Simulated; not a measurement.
# YO, PBE0: a self-consistent calculation at fixed positions

Program: an electronic-structure code (development build), plane waves with its own PAW datasets. The cell is a known structure type with other elements put in, then strained and with its atoms displaced. It was generated, and needn't be a real material.

## Input

Lengths are in Å, energies in eV and positions fractional. Keys for the starting density, mixing and convergence are left out.

```yaml
crystal:
  lattice:
    - [0.022583, 2.432632, 2.404321]
    - [2.417571, -0.03487, 2.461775]
    - [2.36103, 2.433544, 0.021671]
  atoms:
    - { symbol: "Y", position: [0.01735, 0.942152, 0.019042] }
    - { symbol: O, position: [0.484226, 0.527298, 0.482588] }
kpoints:
  mp_grid: { grid: [4, 4, 4], shift: [0, 0, 0] }
magnetization:
  spin_polarized: false
scf:
  occupations: { method: fermi_dirac, width: 0.0819 }
hamiltonian:
  pseudopotentials: { kind: paw }
  xc: pbe0
basis:
  ecutwfc: 420
```

## Result

The hybrid ran on the mesh above. Its free energy and density were then corrected to a 6×6×6 mesh, by adding the change that a PBE run showed between the two meshes.

- Free energy: -4420.9510 eV per cell, -2210.4755 eV per atom (its zero depends on the PAW datasets)
- Valence electrons: 17
- k-points at the start of the run: 36
- Spin: not polarised

Electrons near each atom are the smooth valence density's integral over a sphere (radii in Å: Y 1.40, O 0.95). The spheres may overlap, only waves up to 11 Å⁻¹ are summed, and the values aren't ionic charges.

| Atom | Electrons |
|---|---|
| Y 1 | 9.13 |
| O 2 | 5.73 |

Long-wave Fourier components of the smooth valence density, as the integral over the cell of the density times exp(-iG·r), in electrons:

| h k l | d, Å | Re | Im |
|---|---|---|---|
| 0 1 0 | 2.848 | 0.36 | 2.53 |
| 1 1 1 | 2.794 | 0.52 | 0.50 |
| 0 0 1 | 2.759 | 0.51 | -1.05 |
| 1 0 0 | 2.758 | 0.51 | -0.95 |
| 1 0 1 | 2.450 | 7.74 | -0.12 |
| 1 1 0 | 2.421 | 7.62 | 0.72 |
| 0 1 1 | 2.377 | 7.49 | 0.69 |
| 0 1 -1 | 1.735 | 4.10 | 0.24 |
| 1 2 1 | 1.725 | 4.10 | 0.60 |
| 1 -1 0 | 1.718 | 4.00 | -0.23 |
| 2 1 1 | 1.710 | 4.23 | 0.37 |
| 1 1 2 | 1.694 | 4.12 | 0.36 |
| 1 0 -1 | 1.669 | 4.01 | 0.00 |
| 1 -1 1 | 1.488 | -0.59 | -1.30 |

This state isn't known to be the ground state.
